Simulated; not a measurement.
# NiHf2O2, r2SCAN: a self-consistent calculation at fixed positions

Program: an electronic-structure code (development build), plane waves with its own PAW datasets. The cell is a known structure type with other elements put in, then strained and with its atoms displaced. It was generated, and needn't be a real material.

## Input

Lengths are in Å, energies in eV and positions fractional. Keys for the starting density, mixing and convergence are left out.

```yaml
crystal:
  lattice:
    - [-0.009191, 3.002601, -0.008925]
    - [4.08172, -0.01238, 0.007961]
    - [2.026665, 1.509604, -4.957591]
  atoms:
    - { symbol: Ni, position: [0.984484, 0.478588, 0.001683] }
    - { symbol: Hf, position: [0.298003, 0.799659, 0.406959] }
    - { symbol: Hf, position: [0.721232, 0.218688, 0.578158] }
    - { symbol: O, position: [0.354334, 0.336409, 0.295873] }
    - { symbol: O, position: [0.658794, 0.641346, 0.728147] }
kpoints:
  mp_grid: { grid: [6, 5, 4], shift: [0.5, 0.5, 0.0] }
magnetization:
  spin_polarized: false
scf:
  occupations: { method: fermi_dirac, width: 0.0466 }
  lower_state_search: "off"
hamiltonian:
  pseudopotentials: { kind: paw }
  xc: r2scan
basis:
  ecutwfc: 500
```

## Result

- Free energy: -38447.1758 eV per cell, -7689.4352 eV per atom (its zero depends on the PAW datasets)
- Energy extrapolated to zero smearing: -38447.1640 eV per cell
- Valence electrons: 82
- k-points at the start of the run: 60
- Spin: not polarised

Electrons near each atom are the smooth valence density's integral over a sphere (radii in Å: Ni 1.38, Hf 1.40, O 0.95). The spheres may overlap, only waves up to 11 Å⁻¹ are summed, and the values aren't ionic charges.

| Atom | Electrons |
|---|---|
| Ni 1 | 17.79 |
| Hf 2 | 24.82 |
| Hf 3 | 24.87 |
| O 4 | 5.94 |
| O 5 | 5.85 |

Long-wave Fourier components of the smooth valence density, as its integral over the cell times exp(-iG·r), in electrons:

| h k l | d, Å | Re | Im |
|---|---|---|---|
| 0 0 1 | 4.957 | -24.0 | -1.77 |
| 0 1 0 | 3.779 | -10.5 | -2.96 |
| 0 1 1 | 3.769 | -10.4 | -1.97 |
| 1 0 1 | 2.878 | -2.15 | 1.95 |
| 1 0 0 | 2.869 | 0.51 | 2.03 |
| 0 1 -1 | 2.573 | -27.4 | 1.54 |
| 0 1 2 | 2.564 | -28.5 | -2.80 |
| 0 0 2 | 2.478 | 19.9 | 2.19 |
| 1 -1 0 | 2.426 | -34.1 | -0.31 |
| 1 1 1 | 2.412 | -33.6 | -0.91 |
| 1 0 2 | 2.229 | 37.6 | 0.43 |
| 1 0 -1 | 2.216 | 36.7 | -0.58 |
| 1 -1 1 | 2.185 | 10.1 | 1.80 |
| 1 -1 -1 | 2.173 | 10.4 | -0.75 |

This state isn't known to be the ground state.
